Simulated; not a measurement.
# Li4Co2Sn2S8, BLYP: a self-consistent calculation at fixed positions

Program: an electronic-structure code (development build), plane waves with its own PAW datasets. The cell is a slab in vacuum. It was generated, and needn't be a real material.

## Input

Lengths are in Å, energies in eV and positions fractional. Keys for the starting density, mixing and convergence are left out.

```yaml
crystal:
  lattice:
    - [6.382229, 0.0, 0.0]
    - [-0.050311, 6.718777, 0.0]
    - [0.0, 0.0, 23.64079444]
  atoms:
    - { symbol: Li, position: [0.333983, 0.151135, 0.35954799] }
    - { symbol: Li, position: [0.834436, 0.882167, 0.53434067] }
    - { symbol: Li, position: [0.391685, 0.649686, 0.64045202] }
    - { symbol: Li, position: [0.804199, 0.369647, 0.4518702] }
    - { symbol: Co, position: [0.832752, 0.324087, 0.63946423] }
    - { symbol: Co, position: [0.305822, 0.65591, 0.46167996] }
    - { symbol: Sn, position: [0.280761, 0.180106, 0.54354356] }
    - { symbol: Sn, position: [0.825199, 0.837021, 0.37572909] }
    - { symbol: S, position: [0.438501, 0.341141, 0.61871355] }
    - { symbol: S, position: [0.910292, 0.711667, 0.45455547] }
    - { symbol: S, position: [0.921394, 0.193302, 0.54641131] }
    - { symbol: S, position: [0.454294, 0.844971, 0.37377814] }
    - { symbol: S, position: [0.441501, 0.826575, 0.54123849] }
    - { symbol: S, position: [0.960637, 0.143179, 0.36513432] }
    - { symbol: S, position: [0.453836, 0.327888, 0.46155468] }
    - { symbol: S, position: [0.912509, 0.649576, 0.62682076] }
kpoints:
  mp_grid: { grid: [3, 3, 1], shift: [0.5, 0.5, 0.0] }
magnetization:
  spin_polarized: false
scf:
  occupations: { method: fermi_dirac }
  lower_state_search: "off"
hamiltonian:
  pseudopotentials: { kind: paw }
  xc: blyp
efield:
  axis: 3
  dipole_correction: true
  amplitude: 0.188
basis:
  ecutwfc: 420
```

## Result

- Free energy: -30427.5369 eV per cell, -1901.7211 eV per atom (its zero depends on the PAW datasets)
- Energy extrapolated to zero smearing: -30427.2246 eV per cell
- Valence electrons: 122
- k-points at the start of the run: 5
- Spin: not polarised

Electrons near each atom are the smooth valence density's integral over a sphere (radii in Å: Li 1.40, Co 1.39, Sn 1.40, S 1.32). The spheres may overlap, only waves up to 11 Å⁻¹ are summed, and the values aren't ionic charges.

| Atom | Electrons |
|---|---|
| Li 1 | 2.74 |
| Li 2 | 3.03 |
| Li 3 | 2.65 |
| Li 4 | 2.80 |
| Co 5 | 16.15 |
| Co 6 | 16.18 |
| Sn 7 | 12.44 |
| Sn 8 | 12.68 |
| S 9 | 5.38 |
| S 10 | 5.59 |
| S 11 | 5.42 |
| S 12 | 5.31 |
| S 13 | 5.24 |
| S 14 | 5.39 |
| S 15 | 5.35 |
| S 16 | 5.12 |

Long-wave Fourier components of the smooth valence density, as its integral over the cell times exp(-iG·r), in electrons:

| h k l | d, Å | Re | Im |
|---|---|---|---|
| 0 0 1 | 23.641 | -99.3 | 2.36 |
| 0 0 2 | 11.820 | 46.2 | -2.02 |
| 0 0 3 | 7.880 | 3.78 | -1.56 |
| 0 1 0 | 6.719 | -3.46 | -1.47 |
| 0 1 1 | 6.463 | 23.5 | -14.9 |
| 0 1 -1 | 6.463 | -17.5 | 13.6 |
| 1 0 0 | 6.382 | 3.38 | 1.07 |
| 1 0 1 | 6.162 | -3.90 | 7.30 |
| 1 0 -1 | 6.162 | 4.08 | 3.21 |
| 0 0 4 | 5.910 | -24.3 | 6.19 |
| 0 1 2 | 5.841 | -32.7 | 20.3 |
| 0 1 -2 | 5.841 | 28.6 | -10.0 |
| 1 0 2 | 5.616 | -3.36 | -21.9 |
| 1 0 -2 | 5.616 | -12.0 | -16.6 |

This state isn't known to be the ground state.
